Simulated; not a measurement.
# C2H6, a composed functional: a self-consistent calculation at fixed positions

Program: an electronic-structure code (development build), plane waves with its own PAW datasets. The system is an isolated atom, molecule or cluster in a periodic box.

## Input

Lengths are in Å, energies in eV and positions fractional. Keys for the starting density, mixing and convergence are left out.

```yaml
crystal:
  lattice:
    - [14.195965, 0.0, 0.0]
    - [0.0, 14.841905, 0.0]
    - [0.0, 0.0, 13.836448]
  atoms:
    - { symbol: C, position: [0.465148147, 0.460619505, 0.496566616] }
    - { symbol: C, position: [0.521407838, 0.543738836, 0.517098802] }
    - { symbol: H, position: [0.512259616, 0.403652246, 0.489265677] }
    - { symbol: H, position: [0.42586345, 0.446260397, 0.558774629] }
    - { symbol: H, position: [0.422019074, 0.467593942, 0.43298454] }
    - { symbol: H, position: [0.555700965, 0.564706947, 0.449286192] }
    - { symbol: H, position: [0.47738889, 0.596347754, 0.537566772] }
    - { symbol: H, position: [0.577980926, 0.530917296, 0.56701546] }
kpoints:
  mp_grid: { grid: [1, 1, 1], shift: [0.0, 0.0, 0.0] }
magnetization:
  spin_polarized: false
scf:
  occupations: { method: fermi_dirac }
  lower_state_search: "off"
hamiltonian:
  pseudopotentials: { kind: paw }
  xc: { exchange: r2scan, correlation: pbe }
basis:
  ecutwfc: 500
```

## Result

- Free energy: -601.3870 eV per cell, -75.1734 eV per atom (its zero depends on the PAW datasets)
- Energy extrapolated to zero smearing: -601.3870 eV per cell
- Valence electrons: 14
- k-points at the start of the run: 1
- Spin: not polarised

Electrons near each atom are the smooth valence density's integral over a sphere (radii in Å: C 1.06, H 0.66). The spheres may overlap, only waves up to 11 Å⁻¹ are summed, and the values aren't ionic charges.

| Atom | Electrons |
|---|---|
| C 1 | 4.76 |
| C 2 | 4.75 |
| H 3 | 0.90 |
| H 4 | 0.95 |
| H 5 | 0.90 |
| H 6 | 0.88 |
| H 7 | 0.96 |
| H 8 | 0.91 |

Long-wave Fourier components of the smooth valence density, as its integral over the cell times exp(-iG·r), in electrons:

| h k l | d, Å | Re | Im |
|---|---|---|---|
| 0 1 0 | 14.842 | -12.9 | 0.16 |
| 1 0 0 | 14.196 | -13.2 | -0.49 |
| 0 0 1 | 13.836 | -13.4 | 0.54 |
| 1 1 0 | 10.259 | 11.5 | 0.29 |
| 1 -1 0 | 10.259 | 12.9 | 0.64 |
| 0 1 1 | 10.121 | 12.1 | -0.63 |
| 0 1 -1 | 10.121 | 12.6 | 0.36 |
| 1 0 1 | 9.909 | 12.4 | -0.04 |
| 1 0 -1 | 9.909 | 12.7 | 0.98 |
| 1 1 1 | 8.241 | -10.6 | 0.17 |
| 1 1 -1 | 8.241 | -11.3 | -0.75 |
| 1 -1 1 | 8.241 | -12.3 | -0.13 |
| 1 -1 -1 | 8.241 | -12.2 | -1.07 |
| 0 2 0 | 7.421 | 10.1 | -0.25 |

This state isn't known to be the ground state.
